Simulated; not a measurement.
# Ag6S8P2, PBE: a self-consistent calculation at fixed positions

Program: an electronic-structure code (development build), plane waves with its own PAW datasets. The cell is a crystal's, with a point defect. It was generated, and needn't be a real material.

## Input

Lengths are in Å, energies in eV and positions fractional. Keys for the starting density, mixing and convergence are left out.

```yaml
crystal:
  lattice:
    - [7.77466, 0.152999, 0.004993]
    - [0.137213, 6.88369, 0.002044]
    - [0.004248, 0.001939, 6.746849]
  atoms:
    - { symbol: Ag, position: [0.998436, 0.633742, 0.11311] }
    - { symbol: Ag, position: [0.494168, 0.35324, 0.615438] }
    - { symbol: S, position: [0.003234, 0.311312, 0.284737] }
    - { symbol: S, position: [0.501503, 0.700962, 0.782269] }
    - { symbol: S, position: [0.997519, 0.580954, 0.731651] }
    - { symbol: S, position: [0.494055, 0.420226, 0.229213] }
    - { symbol: S, position: [0.721708, 0.847575, 0.197637] }
    - { symbol: S, position: [0.787437, 0.158388, 0.69241] }
    - { symbol: Ag, position: [0.286354, 0.836081, 0.186753] }
    - { symbol: S, position: [0.221262, 0.150437, 0.686848] }
    - { symbol: Ag, position: [0.734661, 0.199123, 0.076884] }
    - { symbol: Ag, position: [0.764052, 0.799171, 0.570268] }
    - { symbol: Ag, position: [0.267736, 0.201831, 0.066305] }
    - { symbol: S, position: [0.233494, 0.789287, 0.573716] }
    - { symbol: P, position: [0.004217, 0.305145, 0.595884] }
    - { symbol: P, position: [0.500273, 0.690874, 0.098813] }
kpoints:
  mp_grid: { grid: [3, 3, 3], shift: [0.0, 0.0, 0.0] }
magnetization:
  spin_polarized: false
scf:
  occupations: { method: fermi_dirac }
  lower_state_search: "off"
hamiltonian:
  pseudopotentials: { kind: paw }
  xc: pbe
basis:
  ecutwfc: 420
```

## Result

- Free energy: -54268.7368 eV per cell, -3391.7961 eV per atom (its zero depends on the PAW datasets)
- Energy extrapolated to zero smearing: -54268.6446 eV per cell
- Valence electrons: 172
- k-points at the start of the run: 14
- Spin: not polarised

Electrons near each atom are the smooth valence density's integral over a sphere (radii in Å: Ag 1.40, S 1.32, P 1.39). The spheres may overlap, only waves up to 11 Å⁻¹ are summed, and the values aren't ionic charges.

| Atom | Electrons |
|---|---|
| Ag 1 | 17.99 |
| Ag 2 | 17.93 |
| S 3 | 5.43 |
| S 4 | 5.34 |
| S 5 | 5.35 |
| S 6 | 5.45 |
| S 7 | 5.37 |
| S 8 | 5.40 |
| Ag 9 | 18.42 |
| S 10 | 5.40 |
| Ag 11 | 17.97 |
| Ag 12 | 17.99 |
| Ag 13 | 17.98 |
| S 14 | 5.05 |
| P 15 | 5.33 |
| P 16 | 5.69 |

Long-wave Fourier components of the smooth valence density, as the integral over the cell of the density times exp(-iG·r), in electrons:

| h k l | d, Å | Re | Im |
|---|---|---|---|
| 1 0 0 | 7.770 | -4.37 | -0.40 |
| 0 1 0 | 6.880 | -2.52 | -1.61 |
| 0 0 1 | 6.747 | 15.7 | -16.6 |
| 1 1 0 | 5.255 | -4.99 | 13.0 |
| 1 0 1 | 5.098 | -5.34 | -24.2 |
| 1 0 -1 | 5.091 | 23.0 | -5.72 |
| 1 -1 0 | 5.053 | -0.95 | -15.6 |
| 0 1 1 | 4.818 | 13.3 | -17.3 |
| 0 1 -1 | 4.816 | -3.78 | -4.98 |
| 1 1 1 | 4.148 | -8.53 | -8.86 |
| 1 1 -1 | 4.143 | 7.46 | -2.62 |
| 1 -1 1 | 4.045 | -31.1 | 19.3 |
| 1 -1 -1 | 4.043 | -23.3 | -30.3 |
| 2 0 0 | 3.885 | -21.1 | 9.24 |

This state isn't known to be the ground state.
